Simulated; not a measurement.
# Ag5CdSe, r2SCAN: a self-consistent calculation at fixed positions

Program: an electronic-structure code (development build), plane waves with its own PAW datasets. The cell is a known structure type with other elements put in, at an estimated volume. It was generated, and needn't be a real material.

## Input

Lengths are in Å, energies in eV and positions fractional. Keys for the starting density, mixing and convergence are left out.

```yaml
crystal:
  lattice:
    - [4.332708, 0.0, 0.0]
    - [0.0, 4.332708, 0.0]
    - [0.0, 0.0, 7.609759]
  atoms:
    - { symbol: Ag, position: [0.5, 0.0, 0.7262] }
    - { symbol: Ag, position: [0.0, 0.5, 0.7262] }
    - { symbol: Ag, position: [0.5, 0.0, 0.2738] }
    - { symbol: Ag, position: [0.0, 0.5, 0.2738] }
    - { symbol: Ag, position: [0.0, 0.0, 0.0] }
    - { symbol: Cd, position: [0.5, 0.5, 0.0] }
    - { symbol: Se, position: [0.0, 0.0, 0.5] }
kpoints:
  mp_grid: { grid: [4, 4, 3], shift: [0.5, 0.5, 0.0] }
magnetization:
  spin_polarized: false
scf:
  occupations: { method: fermi_dirac }
  lower_state_search: "off"
hamiltonian:
  pseudopotentials: { kind: paw }
  xc: r2scan
basis:
  ecutwfc: 500
```

## Result

- Free energy: -51766.1943 eV per cell, -7395.1706 eV per atom (its zero depends on the PAW datasets)
- Energy extrapolated to zero smearing: -51766.1528 eV per cell
- Valence electrons: 131
- k-points at the start of the run: 6
- Spin: not polarised

Electrons near each atom are the smooth valence density's integral over a sphere (radii in Å: Ag 1.40, Cd 1.40, Se 1.40). The spheres may overlap, only waves up to 11 Å⁻¹ are summed, and the values aren't ionic charges.

| Atom | Electrons |
|---|---|
| Ag 1 | 18.00 |
| Ag 2 | 18.00 |
| Ag 3 | 18.00 |
| Ag 4 | 18.00 |
| Ag 5 | 18.01 |
| Cd 6 | 18.73 |
| Se 7 | 15.06 |

Long-wave Fourier components of the smooth valence density, as its integral over the cell times exp(-iG·r), in electrons:

| h k l | d, Å | Re | Im |
|---|---|---|---|
| 0 0 1 | 7.610 | 10.9 | 0.00 |
| 0 1 0 | 4.333 | 12.2 | 0.00 |
| 1 0 0 | 4.333 | 12.2 | 0.00 |
| 0 0 2 | 3.805 | -13.4 | 0.00 |
| 0 1 1 | 3.765 | -13.1 | 0.00 |
| 0 1 -1 | 3.765 | -13.1 | 0.00 |
| 1 0 1 | 3.765 | -13.1 | 0.00 |
| 1 0 -1 | 3.765 | -13.1 | 0.00 |
| 1 1 0 | 3.064 | -13.9 | 0.00 |
| 1 -1 0 | 3.064 | -13.9 | 0.00 |
| 0 1 2 | 2.859 | 9.74 | 0.00 |
| 0 1 -2 | 2.859 | 9.74 | 0.00 |
| 1 0 2 | 2.859 | 9.74 | 0.00 |
| 1 0 -2 | 2.859 | 9.74 | 0.00 |

This state isn't known to be the ground state.
